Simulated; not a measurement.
# PtGeHf, r2SCAN: a self-consistent calculation at fixed positions

Program: an electronic-structure code (development build), plane waves with its own PAW datasets. The cell is a known structure type with other elements put in, at an estimated volume. It was generated, and needn't be a real material.

## Input

Lengths are in Å, energies in eV and positions fractional. Keys for the starting density, mixing and convergence are left out.

```yaml
crystal:
  lattice:
    - [0.0, 2.980215, 2.980215]
    - [2.980215, 0.0, 2.980215]
    - [2.980215, 2.980215, 0.0]
  atoms:
    - { symbol: Pt, position: [0.5, 0.5, 0.5] }
    - { symbol: Ge, position: [0.0, 0.0, 0.0] }
    - { symbol: Hf, position: [0.25, 0.25, 0.25] }
kpoints:
  mp_grid: { grid: [5, 5, 5], shift: [0.0, 0.0, 0.0] }
magnetization:
  spin_polarized: false
scf:
  occupations: { method: fermi_dirac }
  lower_state_search: "off"
hamiltonian:
  pseudopotentials: { kind: paw }
  xc: r2scan
basis:
  ecutwfc: 500
```

## Result

- Free energy: -32573.4282 eV per cell, -10857.8094 eV per atom (its zero depends on the PAW datasets)
- Energy extrapolated to zero smearing: -32573.4107 eV per cell
- Valence electrons: 58
- k-points at the start of the run: 10
- Spin: not polarised

Electrons near each atom are the smooth valence density's integral over a sphere (radii in Å: Pt 1.40, Ge 1.40, Hf 1.40). The spheres may overlap, only waves up to 11 Å⁻¹ are summed, and the values aren't ionic charges.

| Atom | Electrons |
|---|---|
| Pt 1 | 17.30 |
| Ge 2 | 13.40 |
| Hf 3 | 24.59 |

Long-wave Fourier components of the smooth valence density, as the integral over the cell of the density times exp(-iG·r), in electrons:

| h k l | d, Å | Re | Im |
|---|---|---|---|
| 0 0 1 | 3.441 | -1.76 | -18.9 |
| 0 1 0 | 3.441 | -1.76 | -18.9 |
| 1 0 0 | 3.441 | -1.76 | -18.9 |
| 1 1 1 | 3.441 | -1.76 | 18.9 |
| 0 1 1 | 2.980 | 3.11 | 0.00 |
| 1 0 1 | 2.980 | 3.11 | 0.00 |
| 1 1 0 | 2.980 | 3.11 | 0.00 |
| 0 1 -1 | 2.107 | 27.5 | 0.00 |
| 1 0 -1 | 2.107 | 27.5 | 0.00 |
| 1 1 2 | 2.107 | 27.5 | 0.00 |
| 1 2 1 | 2.107 | 27.5 | 0.00 |
| 1 -1 0 | 2.107 | 27.5 | 0.00 |
| 2 1 1 | 2.107 | 27.5 | 0.00 |
| 0 1 2 | 1.797 | 1.48 | 10.5 |

This state isn't known to be the ground state.
